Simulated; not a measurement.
# W2C2, a composed functional: a self-consistent calculation at fixed positions

Program: an electronic-structure code (development build), plane waves with its own PAW datasets. The cell matches entry 2102253 of the Crystallography Open Database, at 1.031 times its volume per atom.

## Input

Lengths are in Å, energies in eV and positions fractional. Keys for the starting density, mixing and convergence are left out.

```yaml
crystal:
  lattice:
    - [5.8577815, 0.0, 0.0]
    - [-1.46444537, 2.53649617, 0.0]
    - [0.0, 0.0, 2.85958343]
  atoms:
    - { symbol: W, position: [0.0, 0.0, 0.0] }
    - { symbol: W, position: [0.5, 0.0, 0.0] }
    - { symbol: C, position: [0.333335, 0.33333, 0.5] }
    - { symbol: C, position: [0.833335, 0.33333, 0.5] }
kpoints:
  mp_grid: { grid: [4, 7, 6], shift: [0.0, 0.5, 0.0] }
magnetization:
  spin_polarized: true
scf:
  occupations: { method: fermi_dirac }
hamiltonian:
  pseudopotentials: { kind: paw }
  xc:
    exchange: { pbe: { weight: 1.0, kappa: 0.741, mu: 0.1453 } }
    correlation: pbe
basis:
  ecutwfc: 420
```

## Result

- Free energy: -21043.6349 eV per cell, -5260.9087 eV per atom (its zero depends on the PAW datasets)
- Energy extrapolated to zero smearing: -21043.6266 eV per cell
- Valence electrons: 36
- k-points at the start of the run: 60
- Spin: collinear, with every site's spin moment under 0.01 μB

Electrons near each atom are the smooth valence density's integral over a sphere (radii in Å: W 1.40, C 1.06). The spheres may overlap, only waves up to 11 Å⁻¹ are summed, and the values aren't ionic charges.

| Atom | Electrons |
|---|---|
| W 1 | 12.90 |
| W 2 | 12.90 |
| C 3 | 4.02 |
| C 4 | 4.02 |

Long-wave Fourier components of the smooth valence density, as its integral over the cell times exp(-iG·r), in electrons:

| h k l | d, Å | Re | Im |
|---|---|---|---|
| 0 0 1 | 2.860 | 9.33 | 0.00 |
| 0 1 0 | 2.537 | 9.81 | -3.23 |
| 2 -1 0 | 2.537 | 9.81 | -3.23 |
| 2 0 0 | 2.537 | 9.81 | 3.23 |
| 0 1 1 | 1.898 | 7.94 | 1.83 |
| 0 1 -1 | 1.898 | 7.94 | 1.83 |
| 2 -1 1 | 1.898 | 7.94 | 1.83 |
| 2 -1 -1 | 1.898 | 7.94 | 1.83 |
| 2 0 1 | 1.898 | 7.93 | -1.83 |
| 2 0 -1 | 1.898 | 7.93 | -1.83 |
| 2 -2 0 | 1.464 | 4.21 | 0.00 |
| 2 1 0 | 1.464 | 4.21 | 0.00 |
| 4 -1 0 | 1.464 | 4.22 | 0.00 |
| 0 0 2 | 1.430 | 3.81 | 0.00 |

This state isn't known to be the ground state.
